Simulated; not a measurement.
# H, r2SCAN: a self-consistent calculation at fixed positions

Program: an electronic-structure code (development build), plane waves with its own PAW datasets. The cell is a known structure type with other elements put in, at an estimated volume. It was generated, and needn't be a real material.

## Input

Lengths are in Å, energies in eV and positions fractional. Keys for the starting density, mixing and convergence are left out.

```yaml
crystal:
  lattice:
    - [-1.193877, 1.193877, 1.193877]
    - [1.193877, -1.193877, 1.193877]
    - [1.193877, 1.193877, -1.193877]
  atoms:
    - { symbol: H, position: [0.0, 0.0, 0.0] }
kpoints:
  mp_grid: { grid: [10, 10, 10], shift: [0.0, 0.0, 0.0] }
magnetization:
  spin_polarized: false
scf:
  occupations: { method: fermi_dirac }
  lower_state_search: "off"
hamiltonian:
  pseudopotentials: { kind: paw }
  xc: r2scan
basis:
  ecutwfc: 500
```

## Result

- Free energy: -14.0518 eV per cell, -14.0518 eV per atom (its zero depends on the PAW datasets)
- Energy extrapolated to zero smearing: -14.0468 eV per cell
- Valence electrons: 1
- k-points at the start of the run: 47
- Spin: not polarised

Electrons near each atom are the smooth valence density's integral over a sphere (radii in Å: H 0.66). The spheres may overlap, only waves up to 11 Å⁻¹ are summed, and the values aren't ionic charges.

| Atom | Electrons |
|---|---|
| H 1 | 0.40 |

Long-wave Fourier components of the smooth valence density, as its integral over the cell times exp(-iG·r), in electrons:

| h k l | d, Å | Re | Im |
|---|---|---|---|
| 0 0 1 | 1.688 | 0.20 | 0.00 |
| 0 1 0 | 1.688 | 0.20 | 0.00 |
| 0 1 -1 | 1.688 | 0.20 | 0.00 |
| 1 0 0 | 1.688 | 0.20 | 0.00 |
| 1 0 -1 | 1.688 | 0.20 | 0.00 |
| 1 -1 0 | 1.688 | 0.20 | 0.00 |
| 1 1 -1 | 1.194 | 0.08 | 0.00 |
| 1 -1 1 | 1.194 | 0.08 | 0.00 |
| 1 -1 -1 | 1.194 | 0.08 | 0.00 |
| 0 1 1 | 0.975 | 0.05 | 0.00 |
| 0 1 -2 | 0.975 | 0.05 | 0.00 |
| 0 2 -1 | 0.975 | 0.05 | 0.00 |
| 1 0 1 | 0.975 | 0.05 | 0.00 |
| 1 0 -2 | 0.975 | 0.05 | 0.00 |

This state isn't known to be the ground state.
